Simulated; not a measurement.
# S4Sb2N2, PBEsol: a self-consistent calculation at fixed positions

Program: an electronic-structure code (development build), plane waves with its own PAW datasets. The cell is a known structure type with other elements put in, then strained and with its atoms displaced. It was generated, and needn't be a real material.

## Input

Lengths are in Å, energies in eV and positions fractional. Keys for the starting density, mixing and convergence are left out.

```yaml
crystal:
  lattice:
    - [3.831354, 0.010341, -0.056363]
    - [0.011133, 4.166193, 0.061404]
    - [-0.161808, 0.163745, 11.025067]
  atoms:
    - { symbol: S, position: [0.011648, 0.509961, 0.277092] }
    - { symbol: S, position: [0.493111, 0.524736, 0.784318] }
    - { symbol: S, position: [0.94619, 0.509695, 0.713838] }
    - { symbol: S, position: [0.491647, 0.483414, 0.222394] }
    - { symbol: Sb, position: [0.029105, 0.011566, 0.995135] }
    - { symbol: Sb, position: [0.495357, 0.984864, 0.491584] }
    - { symbol: "N", position: [0.506108, 0.462579, 0.993295] }
    - { symbol: "N", position: [0.989069, 0.470297, 0.499249] }
kpoints:
  mp_grid: { grid: [5, 4, 2], shift: [0.5, 0.0, 0.5] }
magnetization:
  spin_polarized: false
scf:
  occupations: { method: methfessel_paxton, width: 0.2555 }
  lower_state_search: "off"
hamiltonian:
  pseudopotentials: { kind: paw }
  xc: pbesol
basis:
  ecutwfc: 420
```

## Result

- Free energy: -17102.0683 eV per cell, -2137.7585 eV per atom (its zero depends on the PAW datasets)
- Energy extrapolated to zero smearing: -17102.0666 eV per cell
- Valence electrons: 64
- k-points at the start of the run: 20
- Spin: not polarised

Electrons near each atom are the smooth valence density's integral over a sphere (radii in Å: S 1.32, Sb 1.40, N 1.02). The spheres may overlap, only waves up to 11 Å⁻¹ are summed, and the values aren't ionic charges.

| Atom | Electrons |
|---|---|
| S 1 | 5.62 |
| S 2 | 5.55 |
| S 3 | 5.55 |
| S 4 | 5.62 |
| Sb 5 | 12.66 |
| Sb 6 | 12.64 |
| N 7 | 4.30 |
| N 8 | 4.29 |

Long-wave Fourier components of the smooth valence density, as its integral over the cell times exp(-iG·r), in electrons:

| h k l | d, Å | Re | Im |
|---|---|---|---|
| 0 0 1 | 11.018 | -0.04 | -0.25 |
| 0 0 2 | 5.509 | 16.3 | 2.33 |
| 0 1 0 | 4.165 | -1.26 | -0.78 |
| 0 1 1 | 3.935 | -0.67 | -2.22 |
| 0 1 -1 | 3.858 | 0.90 | -1.72 |
| 1 0 0 | 3.830 | -0.37 | -1.19 |
| 0 0 3 | 3.673 | 0.12 | 0.28 |
| 1 0 -1 | 3.651 | 11.2 | -2.42 |
| 1 0 1 | 3.585 | 8.46 | -1.40 |
| 0 1 2 | 3.371 | 22.7 | -0.41 |
| 0 1 -2 | 3.276 | 22.5 | -3.05 |
| 1 0 -2 | 3.189 | -0.53 | -0.84 |
| 1 0 2 | 3.102 | 0.62 | -2.99 |
| 1 1 0 | 2.828 | -0.08 | -3.55 |

This state isn't known to be the ground state.
